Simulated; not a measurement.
# Ba4S12, a composed functional: a self-consistent calculation at fixed positions

Program: an electronic-structure code (development build), plane waves with its own PAW datasets. The cell is a slab in vacuum. It was generated, and needn't be a real material.

## Input

Lengths are in Å, energies in eV and positions fractional. Keys for the starting density, mixing and convergence are left out.

```yaml
crystal:
  lattice:
    - [9.754132, 0.0, 0.0]
    - [0.101851, -8.348641, 0.0]
    - [0.0, 0.0, 20.15368555]
  atoms:
    - { symbol: Ba, position: [0.992914, 0.996973, 0.42887098] }
    - { symbol: Ba, position: [0.498951, 0.5089, 0.43377471] }
    - { symbol: Ba, position: [0.494693, 0.003611, 0.42486465] }
    - { symbol: Ba, position: [0.004228, 0.506412, 0.42485455] }
    - { symbol: S, position: [0.256253, 0.24726, 0.42231921] }
    - { symbol: S, position: [0.761996, 0.75301, 0.42626225] }
    - { symbol: S, position: [0.250456, 0.755525, 0.42175909] }
    - { symbol: S, position: [0.744748, 0.252231, 0.42409718] }
    - { symbol: S, position: [0.508134, 0.242808, 0.54557226] }
    - { symbol: S, position: [0.505116, 0.769961, 0.54873504] }
    - { symbol: S, position: [0.008713, 0.763716, 0.54542146] }
    - { symbol: S, position: [0.008855, 0.253267, 0.54970785] }
    - { symbol: S, position: [0.310036, 0.135383, 0.51492326] }
    - { symbol: S, position: [0.689647, 0.868623, 0.5211667] }
    - { symbol: S, position: [0.1856, 0.620933, 0.57824091] }
    - { symbol: S, position: [0.823036, 0.392822, 0.57620914] }
kpoints:
  mp_grid: { grid: [2, 2, 1], shift: [0.5, 0.0, 0.0] }
magnetization:
  spin_polarized: false
scf:
  occupations: { method: fermi_dirac, width: 0.0426 }
  lower_state_search: "off"
hamiltonian:
  pseudopotentials: { kind: paw }
  xc: { exchange: r2scan, correlation: pbe }
efield:
  axis: 3
  dipole_correction: true
basis:
  ecutwfc: 500
```

## Result

- Free energy: -34736.6143 eV per cell, -2171.0384 eV per atom (its zero depends on the PAW datasets)
- Energy extrapolated to zero smearing: -34736.5586 eV per cell
- Valence electrons: 112
- k-points at the start of the run: 2
- Spin: not polarised

Electrons near each atom are the smooth valence density's integral over a sphere (radii in Å: Ba 1.40, S 1.32). The spheres may overlap, only waves up to 11 Å⁻¹ are summed, and the values aren't ionic charges.

| Atom | Electrons |
|---|---|
| Ba 1 | 7.35 |
| Ba 2 | 7.33 |
| Ba 3 | 7.44 |
| Ba 4 | 7.33 |
| S 5 | 5.40 |
| S 6 | 5.35 |
| S 7 | 5.25 |
| S 8 | 5.20 |
| S 9 | 5.17 |
| S 10 | 5.32 |
| S 11 | 5.17 |
| S 12 | 5.12 |
| S 13 | 5.34 |
| S 14 | 5.35 |
| S 15 | 5.02 |
| S 16 | 5.00 |

Long-wave Fourier components of the smooth valence density, as its integral over the cell times exp(-iG·r), in electrons:

| h k l | d, Å | Re | Im |
|---|---|---|---|
| 0 0 1 | 20.154 | -101 | -13.8 |
| 0 0 2 | 10.077 | 70.6 | 22.0 |
| 1 0 0 | 9.753 | 0.45 | -0.52 |
| 1 0 1 | 8.779 | -0.20 | 1.93 |
| 1 0 -1 | 8.779 | 0.49 | -1.24 |
| 0 1 0 | 8.349 | 0.73 | 0.97 |
| 0 1 1 | 7.713 | -1.34 | -3.82 |
| 0 1 -1 | 7.713 | -1.38 | 2.16 |
| 1 0 2 | 7.008 | -1.13 | -2.50 |
| 1 0 -2 | 7.008 | -2.19 | 2.65 |
| 0 0 3 | 6.718 | -32.8 | -21.8 |
| 0 1 2 | 6.429 | 2.94 | 5.16 |
| 0 1 -2 | 6.429 | 3.00 | -4.21 |
| 1 1 0 | 6.381 | -6.50 | 1.00 |

This state isn't known to be the ground state.
